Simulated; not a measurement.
# K2Sb2O6, B3LYP: a self-consistent calculation at fixed positions

Program: an electronic-structure code (development build), plane waves with its own PAW datasets. The cell matches entry 1010566 of the Crystallography Open Database, at 0.978 times its volume per atom.

## Input

Lengths are in Å, energies in eV and positions fractional. Keys for the starting density, mixing and convergence are left out.

```yaml
crystal:
  lattice:
    - [2.093012, -4.891604, 0.0]
    - [2.093012, -1.998023, -4.464945]
    - [4.66962, 4.891604, 0.0]
  atoms:
    - { symbol: K, position: [0.712, 0.644, 0.068] }
    - { symbol: K, position: [0.288, 0.356, 0.932] }
    - { symbol: Sb, position: [0.322, 0.839, 0.483] }
    - { symbol: Sb, position: [0.678, 0.161, 0.517] }
    - { symbol: O, position: [0.75, 0.77, 0.66] }
    - { symbol: O, position: [0.14, 0.09, 0.66] }
    - { symbol: O, position: [0.43, 0.48, 0.66] }
    - { symbol: O, position: [0.25, 0.23, 0.34] }
    - { symbol: O, position: [0.86, 0.91, 0.34] }
    - { symbol: O, position: [0.57, 0.52, 0.34] }
kpoints:
  mp_grid: { grid: [3, 2, 2], shift: [0, 0, 0] }
magnetization:
  spin_polarized: false
scf:
  occupations: { method: cold, width: 0.0124 }
hamiltonian:
  pseudopotentials: { kind: paw }
  xc: b3lyp
basis:
  ecutwfc: 420
```

## Result

The hybrid ran on the mesh above. Its free energy and density were then corrected to a 5×4×3 mesh, by adding the change that a BLYP run showed between the two meshes.

- Free energy: -19501.1006 eV per cell, -1950.1101 eV per atom (its zero depends on the PAW datasets)
- Valence electrons: 84
- k-points at the start of the run: 8
- Spin: not polarised

Electrons near each atom are the smooth valence density's integral over a sphere (radii in Å: K 1.40, Sb 1.40, O 0.95). The spheres may overlap, only waves up to 11 Å⁻¹ are summed, and the values aren't ionic charges.

| Atom | Electrons |
|---|---|
| K 1 | 7.94 |
| K 2 | 7.94 |
| Sb 3 | 13.87 |
| Sb 4 | 13.87 |
| O 5 | 5.79 |
| O 6 | 5.79 |
| O 7 | 5.79 |
| O 8 | 5.79 |
| O 9 | 5.79 |
| O 10 | 5.79 |

Long-wave Fourier components of the smooth valence density, as its integral over the cell times exp(-iG·r), in electrons:

| h k l | d, Å | Re | Im |
|---|---|---|---|
| 0 0 1 | 6.025 | -29.7 | 0.00 |
| 1 1 0 | 4.465 | 3.15 | 0.00 |
| 1 0 -1 | 4.465 | 3.15 | 0.00 |
| 0 1 0 | 4.465 | 3.15 | 0.00 |
| 1 0 0 | 4.105 | -15.1 | 0.00 |
| 1 1 -1 | 4.105 | -15.1 | 0.00 |
| 0 1 1 | 4.105 | -15.2 | 0.00 |
| 1 1 1 | 3.226 | -18.0 | 0.00 |
| 1 0 -2 | 3.226 | -18.0 | 0.00 |
| 0 1 -1 | 3.226 | -18.0 | 0.00 |
| 0 0 2 | 3.012 | 12.0 | 0.00 |
| 0 1 2 | 2.844 | 10.0 | 0.00 |
| 1 0 1 | 2.844 | 10.0 | 0.00 |
| 1 1 -2 | 2.844 | 10.0 | 0.00 |

This state isn't known to be the ground state.
